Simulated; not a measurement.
# Ca2Ni2Co6, r2SCAN: a self-consistent calculation at fixed positions

Program: an electronic-structure code (development build), plane waves with its own PAW datasets. The cell is a known structure type with other elements put in, at an estimated volume. It was generated, and needn't be a real material.

## Input

Lengths are in Å, energies in eV and positions fractional. Keys for the starting density, mixing and convergence are left out.

```yaml
crystal:
  lattice:
    - [2.75940962, 1.59314662, 4.41930586]
    - [-2.75940962, 1.59314662, 4.41930586]
    - [0.0, -3.18629225, 4.41930586]
  atoms:
    - { symbol: Ca, position: [0.25, 0.25, 0.25] }
    - { symbol: Ca, position: [0.75, 0.75, 0.75] }
    - { symbol: Ni, position: [0.0, 0.0, 0.0] }
    - { symbol: Ni, position: [0.5, 0.5, 0.5] }
    - { symbol: Co, position: [0.7968, 0.7032, 0.25] }
    - { symbol: Co, position: [0.25, 0.7968, 0.7032] }
    - { symbol: Co, position: [0.7032, 0.25, 0.7968] }
    - { symbol: Co, position: [0.2032, 0.2968, 0.75] }
    - { symbol: Co, position: [0.75, 0.2032, 0.2968] }
    - { symbol: Co, position: [0.2968, 0.75, 0.2032] }
kpoints:
  mp_grid: { grid: [4, 4, 4], shift: [0.5, 0.5, 0.5] }
magnetization:
  spin_polarized: false
scf:
  occupations: { method: fermi_dirac, width: 0.0371 }
  lower_state_search: "off"
hamiltonian:
  pseudopotentials: { kind: paw }
  xc: r2scan
basis:
  ecutwfc: 500
```

## Result

- Free energy: -46105.3815 eV per cell, -4610.5381 eV per atom (its zero depends on the PAW datasets)
- Energy extrapolated to zero smearing: -46105.3032 eV per cell
- Valence electrons: 158
- k-points at the start of the run: 10
- Spin: not polarised

Electrons near each atom are the smooth valence density's integral over a sphere (radii in Å: Ca 1.40, Ni 1.38, Co 1.39). The spheres may overlap, only waves up to 11 Å⁻¹ are summed, and the values aren't ionic charges.

| Atom | Electrons |
|---|---|
| Ca 1 | 8.98 |
| Ca 2 | 8.98 |
| Ni 3 | 20.60 |
| Ni 4 | 20.60 |
| Co 5 | 17.71 |
| Co 6 | 17.71 |
| Co 7 | 17.71 |
| Co 8 | 17.71 |
| Co 9 | 17.71 |
| Co 10 | 17.71 |

Long-wave Fourier components of the smooth valence density, as its integral over the cell times exp(-iG·r), in electrons:

| h k l | d, Å | Re | Im |
|---|---|---|---|
| 0 1 1 | 3.877 | 42.2 | 0.00 |
| 1 0 1 | 3.877 | 42.2 | 0.00 |
| 1 1 0 | 3.877 | 42.2 | 0.00 |
| 0 1 -1 | 2.759 | 10.4 | 0.00 |
| 1 0 -1 | 2.759 | 10.4 | 0.00 |
| 1 -1 0 | 2.759 | 10.4 | 0.00 |
| 1 1 2 | 2.724 | 14.2 | 0.00 |
| 1 2 1 | 2.724 | 14.2 | 0.00 |
| 2 1 1 | 2.724 | 14.2 | 0.00 |
| 0 1 2 | 2.341 | 24.6 | 0.00 |
| 0 2 1 | 2.341 | -24.6 | 0.00 |
| 1 0 2 | 2.341 | -24.6 | 0.00 |
| 1 2 0 | 2.341 | 24.6 | 0.00 |
| 2 0 1 | 2.341 | 24.6 | 0.00 |

This state isn't known to be the ground state.
